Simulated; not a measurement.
# NiSnF6, PBE: a self-consistent calculation at fixed positions

Program: an electronic-structure code (development build), plane waves with its own PAW datasets. The cell is strained, with displaced atoms. It was generated, and needn't be a real material.

## Input

Lengths are in Å, energies in eV and positions fractional. Keys for the starting density, mixing and convergence are left out.

```yaml
crystal:
  lattice:
    - [2.547604, 4.501795, -0.003251]
    - [-2.646092, 4.558657, 0.026526]
    - [-2.639778, 1.550469, 4.622484]
  atoms:
    - { symbol: Ni, position: [0.493043, 0.99008, 0.513279] }
    - { symbol: Sn, position: [0.001285, 0.005335, 0.998311] }
    - { symbol: F, position: [0.421958, 0.571604, 0.242166] }
    - { symbol: F, position: [0.00154, 0.178287, 0.246213] }
    - { symbol: F, position: [0.785993, 0.78707, 0.236001] }
    - { symbol: F, position: [0.578173, 0.446749, 0.749614] }
    - { symbol: F, position: [0.998053, 0.828367, 0.747881] }
    - { symbol: F, position: [0.19491, 0.228949, 0.753815] }
kpoints:
  mp_grid: { grid: [4, 5, 4], shift: [0.5, 0.5, 0.5] }
magnetization:
  spin_polarized: false
scf:
  occupations: { method: fermi_dirac }
  lower_state_search: "off"
hamiltonian:
  pseudopotentials: { kind: paw }
  xc: pbe
basis:
  ecutwfc: 420
```

## Result

- Free energy: -16711.3919 eV per cell, -2088.9240 eV per atom (its zero depends on the PAW datasets)
- Energy extrapolated to zero smearing: -16711.2292 eV per cell
- Valence electrons: 74
- k-points at the start of the run: 40
- Spin: not polarised

Electrons near each atom are the smooth valence density's integral over a sphere (radii in Å: Ni 1.38, Sn 1.40, F 0.96). The spheres may overlap, only waves up to 11 Å⁻¹ are summed, and the values aren't ionic charges.

| Atom | Electrons |
|---|---|
| Ni 1 | 16.52 |
| Sn 2 | 12.89 |
| F 3 | 6.69 |
| F 4 | 6.68 |
| F 5 | 6.66 |
| F 6 | 6.68 |
| F 7 | 6.66 |
| F 8 | 6.69 |

Long-wave Fourier components of the smooth valence density, as the integral over the cell of the density times exp(-iG·r), in electrons:

| h k l | d, Å | Re | Im |
|---|---|---|---|
| 0 0 1 | 4.603 | -3.87 | 1.41 |
| 0 1 1 | 4.336 | 0.75 | -0.25 |
| 1 1 0 | 4.298 | 1.84 | -2.96 |
| 1 0 0 | 4.238 | -0.08 | -0.51 |
| 1 1 1 | 3.796 | 19.5 | 0.21 |
| 0 1 0 | 3.776 | 20.4 | 1.03 |
| 1 0 -1 | 3.761 | 18.0 | 1.20 |
| 0 1 2 | 2.767 | 24.5 | -1.59 |
| 1 1 -1 | 2.739 | 23.4 | 1.88 |
| 1 0 1 | 2.721 | 25.0 | 0.29 |
| 1 2 1 | 2.635 | 5.94 | 0.62 |
| 1 -1 -1 | 2.596 | 4.74 | 0.76 |
| 2 1 0 | 2.586 | 8.65 | 1.44 |
| 1 1 2 | 2.363 | -10.1 | 1.22 |

This state isn't known to be the ground state. Spin polarisation was switched off, and a magnetic state may lie much lower.
